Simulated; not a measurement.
# ZrAl2Bi2, PBE with spin-orbit coupling: a self-consistent calculation at fixed positions

Program: an electronic-structure code (development build), plane waves with its own PAW datasets. The cell is a known structure type with other elements put in, at an estimated volume. It was generated, and needn't be a real material.

## Input

Lengths are in Å, energies in eV and positions fractional. Keys for the starting density, mixing and convergence are left out.

```yaml
crystal:
  lattice:
    - [4.433009, 0.0, 0.0]
    - [-2.216504, 3.839103, 0.0]
    - [0.0, 0.0, 7.618567]
  atoms:
    - { symbol: Zr, position: [0.0, 0.0, 0.0] }
    - { symbol: Al, position: [0.3333, 0.6667, 0.6293] }
    - { symbol: Al, position: [0.6667, 0.3333, 0.3707] }
    - { symbol: Bi, position: [0.3333, 0.6667, 0.26217] }
    - { symbol: Bi, position: [0.6667, 0.3333, 0.73783] }
kpoints:
  mp_grid: { grid: [5, 5, 3], shift: [0.0, 0.0, 0.5] }
magnetization:
  noncollinear: true
  spin_orbit: true
scf:
  occupations: { method: fermi_dirac }
hamiltonian:
  pseudopotentials: { kind: paw_fr }
  xc: pbe
basis:
  ecutwfc: 420
```

## Result

- Free energy: -30133.5730 eV per cell, -6026.7146 eV per atom (its zero depends on the PAW datasets)
- Energy extrapolated to zero smearing: -30133.4966 eV per cell
- Valence electrons: 48
- k-points at the start of the run: 24
- Spin: spinor wavefunctions, with every site's spin moment under 0.01 μB

Electrons near each atom are the smooth valence density's integral over a sphere (radii in Å: Zr 1.40, Al 1.40, Bi 1.40). The spheres may overlap, only waves up to 11 Å⁻¹ are summed, and the values aren't ionic charges.

| Atom | Electrons |
|---|---|
| Zr 1 | 9.81 |
| Al 2 | 2.09 |
| Al 3 | 2.09 |
| Bi 4 | 13.12 |
| Bi 5 | 13.12 |

Long-wave Fourier components of the smooth valence density, as its integral over the cell times exp(-iG·r), in electrons:

| h k l | d, Å | Re | Im |
|---|---|---|---|
| 0 0 1 | 7.619 | 5.29 | 0.00 |
| 1 0 0 | 3.839 | -3.53 | 0.00 |
| 0 1 0 | 3.839 | -3.53 | 0.00 |
| 1 -1 0 | 3.839 | -3.54 | 0.00 |
| 0 0 2 | 3.809 | -12.1 | 0.00 |
| 1 0 1 | 3.428 | -6.67 | 0.00 |
| 1 0 -1 | 3.428 | 22.5 | 0.00 |
| 0 1 1 | 3.428 | 22.5 | 0.00 |
| 0 1 -1 | 3.428 | -6.67 | 0.00 |
| 1 -1 1 | 3.428 | 22.5 | 0.00 |
| 1 -1 -1 | 3.428 | -6.67 | 0.00 |
| 1 0 2 | 2.704 | 13.5 | 0.00 |
| 1 0 -2 | 2.704 | 10.6 | 0.00 |
| 0 1 2 | 2.704 | 10.6 | 0.00 |

This state isn't known to be the ground state.
